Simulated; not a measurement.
# Cs2NaVCl6, PBE +U: a self-consistent calculation at fixed positions

Program: an electronic-structure code (development build), plane waves with its own PAW datasets. The cell is strained, with displaced atoms. It was generated, and needn't be a real material.

## Input

Lengths are in Å, energies in eV and positions fractional. Keys for the starting density, mixing and convergence are left out.

```yaml
crystal:
  lattice:
    - [0.005974, 5.138931, 5.144802]
    - [5.152291, 0.011134, 5.139643]
    - [5.173311, 5.154791, -0.009886]
  atoms:
    - { symbol: Cs, position: [0.247278, 0.265466, 0.243103] }
    - { symbol: Cs, position: [0.752733, 0.744027, 0.756362] }
    - { symbol: Na, position: [0.500272, 0.506342, 0.495827] }
    - { symbol: V, position: [0.999093, 0.997317, 0.002568], spin: 2.0 }
    - { symbol: Cl, position: [0.232975, 0.76183, 0.773543] }
    - { symbol: Cl, position: [0.761735, 0.230426, 0.771595] }
    - { symbol: Cl, position: [0.770831, 0.232262, 0.223985] }
    - { symbol: Cl, position: [0.233394, 0.770737, 0.237498] }
    - { symbol: Cl, position: [0.765325, 0.770111, 0.234161] }
    - { symbol: Cl, position: [0.230627, 0.227451, 0.770957] }
kpoints:
  mp_grid: { grid: [3, 3, 3], shift: [0.0, 0.0, 0.0] }
magnetization:
  spin_polarized: true
scf:
  occupations: { method: fermi_dirac }
hamiltonian:
  pseudopotentials: { kind: paw }
  xc: pbe
  hubbard:
    projectors: all-electron-ortho-atomic
    sites: [{ species: V, l: d, u: 7.64, j: 0.73 }]
basis:
  ecutwfc: 420
```

## Result

- Free energy: -22230.8797 eV per cell, -2223.0880 eV per atom (its zero depends on the PAW datasets)
- Energy extrapolated to zero smearing: -22230.8797 eV per cell
- Valence electrons: 82
- k-points at the start of the run: 14
- Spin: collinear
- Total spin moment of the cell: about 2.0 μB

Electrons near each atom are the smooth valence density's integral over a sphere (radii in Å: Cs 1.40, Na 1.40, V 1.40, Cl 1.28). The spheres may overlap, only waves up to 11 Å⁻¹ are summed, and the values aren't ionic charges. The spin moments are the program's own, from other spheres that don't overlap.

| Atom | Electrons | Spin moment, μB |
|---|---|---|
| Cs 1 | 6.69 | 0.00 |
| Cs 2 | 6.69 | 0.00 |
| Na 3 | 8.26 | 0.00 |
| V 4 | 11.96 | 1.71 |
| Cl 5 | 6.28 | 0.00 |
| Cl 6 | 6.27 | 0.00 |
| Cl 7 | 6.28 | 0.00 |
| Cl 8 | 6.27 | 0.00 |
| Cl 9 | 6.28 | 0.00 |
| Cl 10 | 6.28 | 0.00 |

Eigenvalues of the Hubbard occupation matrices (spin up; spin down):

- V 4 3d: 0.08 0.24 0.26 0.99 0.99; 0.04 0.04 0.07 0.22 0.23

Long-wave Fourier components of the smooth valence density, as the integral over the cell of the density times exp(-iG·r), in electrons:

| h k l | d, Å | Re | Im |
|---|---|---|---|
| 0 0 1 | 5.964 | 8.15 | -0.42 |
| 1 1 1 | 5.949 | 7.11 | 0.21 |
| 1 0 0 | 5.940 | 7.09 | 0.09 |
| 0 1 0 | 5.932 | 6.42 | 0.56 |
| 0 1 1 | 5.160 | 18.1 | -0.52 |
| 1 1 0 | 5.147 | 18.1 | 0.25 |
| 1 0 1 | 5.141 | 17.9 | 0.12 |
| 1 1 2 | 3.651 | 16.1 | -0.13 |
| 1 0 -1 | 3.649 | 16.1 | 0.30 |
| 0 1 -1 | 3.639 | 16.0 | -0.76 |
| 1 2 1 | 3.639 | 16.0 | -1.24 |
| 2 1 1 | 3.636 | 15.9 | -0.36 |
| 1 -1 0 | 3.632 | 15.9 | 0.57 |
| 0 1 2 | 3.117 | -0.07 | -0.38 |

This state isn't known to be the ground state.
